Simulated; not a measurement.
# Ti2O4, B3LYP: a self-consistent calculation at fixed positions

Program: an electronic-structure code (development build), plane waves with its own PAW datasets. The cell is strained, with displaced atoms. It was generated, and needn't be a real material.

## Input

Lengths are in Å, energies in eV and positions fractional. Keys for the starting density, mixing and convergence are left out.

```yaml
crystal:
  lattice:
    - [-1.86735886, 1.85825882, 4.67475308]
    - [1.87031796, -1.846959, 4.67143784]
    - [1.86888409, 1.84848423, -4.67026167]
  atoms:
    - { symbol: Ti, position: [0.98984114, 0.96893839, 0.95743744], spin: 1.0 }
    - { symbol: Ti, position: [0.73616505, 0.28215179, 0.51211554], spin: 1.0 }
    - { symbol: O, position: [0.17431196, 0.18819151, 0.00897948] }
    - { symbol: O, position: [0.94913459, 0.42965397, 0.52030352] }
    - { symbol: O, position: [0.56081672, 0.09628273, 0.49037341] }
    - { symbol: O, position: [0.81004963, 0.82036057, 0.99841917] }
kpoints:
  mp_grid: { grid: [3, 3, 4], shift: [0, 0, 0] }
magnetization:
  spin_polarized: true
scf:
  occupations: { method: fermi_dirac, width: 0.0108 }
hamiltonian:
  pseudopotentials: { kind: paw }
  xc: b3lyp
basis:
  ecutwfc: 420
```

## Result

The hybrid ran on the mesh above. Its free energy and density were then corrected to a 5×5×7 mesh, by adding the change that a BLYP run showed between the two meshes.

- Free energy: -7290.8561 eV per cell, -1215.1427 eV per atom (its zero depends on the PAW datasets)
- Valence electrons: 48
- k-points at the start of the run: 19
- Spin: collinear, with every site's spin moment under 0.01 μB

Electrons near each atom are the smooth valence density's integral over a sphere (radii in Å: Ti 1.40, O 0.95). The spheres may overlap, only waves up to 11 Å⁻¹ are summed, and the values aren't ionic charges.

| Atom | Electrons |
|---|---|
| Ti 1 | 13.11 |
| Ti 2 | 13.85 |
| O 3 | 6.03 |
| O 4 | 6.02 |
| O 5 | 6.08 |
| O 6 | 5.97 |

Long-wave Fourier components of the smooth valence density, as its integral over the cell times exp(-iG·r), in electrons:

| h k l | d, Å | Re | Im |
|---|---|---|---|
| 1 1 -1 | 4.673 | -0.86 | -0.54 |
| 0 1 0 | 3.472 | 9.71 | -11.2 |
| 1 0 -1 | 3.471 | 13.4 | -13.3 |
| 1 0 0 | 3.449 | 11.4 | 11.9 |
| 0 1 -1 | 3.443 | 13.4 | 12.9 |
| 0 0 1 | 2.634 | -0.19 | 2.34 |
| 1 -1 0 | 2.631 | 0.30 | -2.48 |
| 1 2 -1 | 2.394 | -1.49 | -0.95 |
| 2 1 -2 | 2.393 | -3.00 | -3.85 |
| 2 1 -1 | 2.388 | -0.45 | 1.19 |
| 1 2 -2 | 2.382 | -1.62 | 1.09 |
| 2 2 -2 | 2.337 | 7.34 | -0.23 |
| 1 1 0 | 2.296 | 1.48 | 1.22 |
| 2 0 -1 | 2.294 | 1.38 | 0.20 |

This state isn't known to be the ground state. A hybrid can settle in a wrong state on a partly filled d or f shell, so these values are doubtful.
